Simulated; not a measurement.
# I2Li2O4H8, LDA: a self-consistent calculation at fixed positions

Program: an electronic-structure code (development build), plane waves with its own PAW datasets. The cell is a slab in vacuum. It was generated, and needn't be a real material.

## Input

Lengths are in Å, energies in eV and positions fractional. Keys for the starting density, mixing and convergence are left out.

```yaml
crystal:
  lattice:
    - [11.272092, 0.0, 0.0]
    - [-0.63786, -5.387047, 0.0]
    - [0.0, 0.0, 19.77939467]
  atoms:
    - { symbol: I, position: [0.042684, 0.520453, 0.47689912] }
    - { symbol: I, position: [0.681249, 0.680427, 0.44578625] }
    - { symbol: Li, position: [0.308484, 0.830078, 0.47333414] }
    - { symbol: Li, position: [0.418749, 0.377962, 0.44881958] }
    - { symbol: O, position: [0.894046, 0.010239, 0.57025985] }
    - { symbol: O, position: [0.367053, 0.556742, 0.53282443] }
    - { symbol: O, position: [0.25617, 0.126987, 0.42974015] }
    - { symbol: O, position: [0.474982, 0.071106, 0.49293614] }
    - { symbol: H, position: [0.81555, 0.959709, 0.54431487] }
    - { symbol: H, position: [0.439617, 0.602358, 0.56068496] }
    - { symbol: H, position: [0.925959, 0.154222, 0.54575664] }
    - { symbol: H, position: [0.328634, 0.40136, 0.55710296] }
    - { symbol: H, position: [0.776152, 0.492613, 0.56066794] }
    - { symbol: H, position: [0.473622, 0.073351, 0.54497419] }
    - { symbol: H, position: [0.176486, 0.153641, 0.44192679] }
    - { symbol: H, position: [0.551397, 0.045569, 0.47918234] }
kpoints:
  mp_grid: { grid: [2, 4, 1], shift: [0.0, 0.5, 0.0] }
magnetization:
  spin_polarized: false
scf:
  occupations: { method: gaussian, width: 0.0675 }
hamiltonian:
  pseudopotentials: { kind: paw }
  xc: lda
efield:
  axis: 3
  dipole_correction: true
  amplitude: -0.227
basis:
  ecutwfc: 420
```

## Result

- Free energy: -17460.1099 eV per cell, -1091.2569 eV per atom (its zero depends on the PAW datasets)
- Energy extrapolated to zero smearing: -17460.1086 eV per cell
- Valence electrons: 72
- k-points at the start of the run: 4
- Spin: not polarised

Electrons near each atom are the smooth valence density's integral over a sphere (radii in Å: I 1.40, Li 1.40, O 0.95, H 0.66). The spheres may overlap, only waves up to 11 Å⁻¹ are summed, and the values aren't ionic charges.

| Atom | Electrons |
|---|---|
| I 1 | 14.99 |
| I 2 | 14.99 |
| Li 3 | 2.88 |
| Li 4 | 2.83 |
| O 5 | 5.89 |
| O 6 | 5.91 |
| O 7 | 5.74 |
| O 8 | 5.96 |
| H 9 | 0.89 |
| H 10 | 0.97 |
| H 11 | 1.08 |
| H 12 | 0.89 |
| H 13 | 0.38 |
| H 14 | 0.89 |
| H 15 | 1.07 |
| H 16 | 1.14 |

Long-wave Fourier components of the smooth valence density, as its integral over the cell times exp(-iG·r), in electrons:

| h k l | d, Å | Re | Im |
|---|---|---|---|
| 0 0 1 | 19.779 | -68.1 | -7.12 |
| 1 0 0 | 11.194 | -0.66 | -0.66 |
| 0 0 2 | 9.890 | 57.4 | 13.1 |
| 1 0 1 | 9.742 | 0.23 | 3.30 |
| 1 0 -1 | 9.742 | 1.21 | -1.14 |
| 1 0 2 | 7.412 | -0.20 | -5.91 |
| 1 0 -2 | 7.412 | -1.52 | 1.51 |
| 0 0 3 | 6.593 | -42.2 | -17.0 |
| 1 0 3 | 5.681 | 0.65 | 7.68 |
| 1 0 -3 | 5.681 | 1.29 | -0.29 |
| 2 0 0 | 5.597 | 2.93 | 0.17 |
| 0 1 0 | 5.387 | -10.2 | 8.59 |
| 2 0 1 | 5.386 | -11.9 | 3.92 |
| 2 0 -1 | 5.386 | 4.37 | -3.99 |

This state isn't known to be the ground state.
